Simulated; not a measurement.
# CuF, r2SCAN0: a self-consistent calculation at fixed positions

Program: an electronic-structure code (development build), plane waves with its own PAW datasets. The cell matches entry 9008843 of the Crystallography Open Database, at 1.003 times its volume per atom.

## Input

Lengths are in Å, energies in eV and positions fractional. Keys for the starting density, mixing and convergence are left out.

```yaml
crystal:
  lattice:
    - [0.0, 2.12954741, 2.12954741]
    - [2.12954741, 0.0, 2.12954741]
    - [2.12954741, 2.12954741, 0.0]
  atoms:
    - { symbol: Cu, position: [0.0, 0.0, 0.0], spin: 1.0 }
    - { symbol: F, position: [0.25, 0.25, 0.25] }
kpoints:
  mp_grid: { grid: [4, 4, 4], shift: [0, 0, 0] }
magnetization:
  spin_polarized: true
scf:
  occupations: { method: fermi_dirac }
hamiltonian:
  pseudopotentials: { kind: paw }
  xc: r2scan0
basis:
  ecutwfc: 500
```

## Result

The hybrid ran on the mesh above. Its free energy and density were then corrected to a 7×7×7 mesh, by adding the change that an r2SCAN run showed between the two meshes.

- Free energy: -7436.6485 eV per cell, -3718.3242 eV per atom (its zero depends on the PAW datasets)
- Valence electrons: 26
- k-points at the start of the run: 8
- Spin: collinear, with every site's spin moment under 0.01 μB

Electrons near each atom are the smooth valence density's integral over a sphere (radii in Å: Cu 1.40, F 0.96). The spheres may overlap, only waves up to 11 Å⁻¹ are summed, and the values aren't ionic charges.

| Atom | Electrons |
|---|---|
| Cu 1 | 19.75 |
| F 2 | 6.90 |

Long-wave Fourier components of the smooth valence density, as its integral over the cell times exp(-iG·r), in electrons:

| h k l | d, Å | Re | Im |
|---|---|---|---|
| 0 0 1 | 2.459 | 13.3 | -4.82 |
| 0 1 0 | 2.459 | 13.3 | -4.82 |
| 1 0 0 | 2.459 | 13.3 | -4.82 |
| 1 1 1 | 2.459 | 13.3 | 4.82 |
| 0 1 1 | 2.130 | 7.86 | 0.00 |
| 1 0 1 | 2.130 | 7.86 | 0.00 |
| 1 1 0 | 2.130 | 7.86 | 0.00 |
| 0 1 -1 | 1.506 | 11.5 | 0.00 |
| 1 0 -1 | 1.506 | 11.5 | 0.00 |
| 1 1 2 | 1.506 | 11.5 | 0.00 |
| 1 -1 0 | 1.506 | 11.5 | 0.00 |
| 1 2 1 | 1.506 | 11.5 | 0.00 |
| 2 1 1 | 1.506 | 11.5 | 0.00 |
| 1 1 -1 | 1.284 | 7.10 | -1.99 |

This state isn't known to be the ground state.
